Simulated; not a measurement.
# PrI2Si2, r2SCAN: a self-consistent calculation at fixed positions

Program: an electronic-structure code (development build), plane waves with its own PAW datasets. The cell is a known structure type with other elements put in, at an estimated volume. It was generated, and needn't be a real material.

## Input

Lengths are in Å, energies in eV and positions fractional. Keys for the starting density, mixing and convergence are left out.

```yaml
crystal:
  lattice:
    - [0.0, 4.93035857, 0.0]
    - [4.93035857, 0.0, 0.0]
    - [2.46517978, 2.46517978, -5.91213941]
  atoms:
    - { symbol: Pr, position: [0.0, 0.0, 0.0] }
    - { symbol: I, position: [0.75, 0.25, 0.5] }
    - { symbol: I, position: [0.25, 0.75, 0.5] }
    - { symbol: Si, position: [0.3312, 0.3312, 0.3376] }
    - { symbol: Si, position: [0.6688, 0.6688, 0.6624] }
kpoints:
  mp_grid: { grid: [4, 4, 3], shift: [0.0, 0.0, 0.5] }
magnetization:
  spin_polarized: false
scf:
  occupations: { method: fermi_dirac, width: 0.0388 }
  lower_state_search: standard
hamiltonian:
  pseudopotentials: { kind: paw }
  xc: r2scan
basis:
  ecutwfc: 500
```

## Result

- Free energy: -23275.6099 eV per cell, -4655.1220 eV per atom (its zero depends on the PAW datasets)
- Energy extrapolated to zero smearing: -23275.5537 eV per cell
- Valence electrons: 55
- k-points at the start of the run: 17
- Spin: not polarised

Electrons near each atom are the smooth valence density's integral over a sphere (radii in Å: Pr 1.40, I 1.40, Si 1.40). The spheres may overlap, only waves up to 11 Å⁻¹ are summed, and the values aren't ionic charges.

| Atom | Electrons |
|---|---|
| Pr 1 | 10.33 |
| I 2 | 15.27 |
| I 3 | 15.27 |
| Si 4 | 3.28 |
| Si 5 | 3.28 |

Long-wave Fourier components of the smooth valence density, as its integral over the cell times exp(-iG·r), in electrons:

| h k l | d, Å | Re | Im |
|---|---|---|---|
| 0 0 1 | 5.912 | -22.1 | 0.00 |
| 0 1 1 | 4.551 | 6.18 | 0.00 |
| 1 0 1 | 4.551 | 6.18 | 0.00 |
| 0 1 0 | 4.551 | 6.18 | 0.00 |
| 1 0 0 | 4.551 | 6.18 | 0.00 |
| 1 1 1 | 3.486 | -12.7 | 0.00 |
| 1 -1 0 | 3.486 | -12.7 | 0.00 |
| 0 1 2 | 3.079 | 7.97 | 0.00 |
| 0 1 -1 | 3.079 | 7.97 | 0.00 |
| 1 0 2 | 3.079 | 7.97 | 0.00 |
| 1 0 -1 | 3.079 | 7.97 | 0.00 |
| 1 1 0 | 3.003 | 24.7 | 0.00 |
| 1 1 2 | 3.003 | 24.7 | 0.00 |
| 1 -1 1 | 3.003 | 24.7 | 0.00 |

This state isn't known to be the ground state.
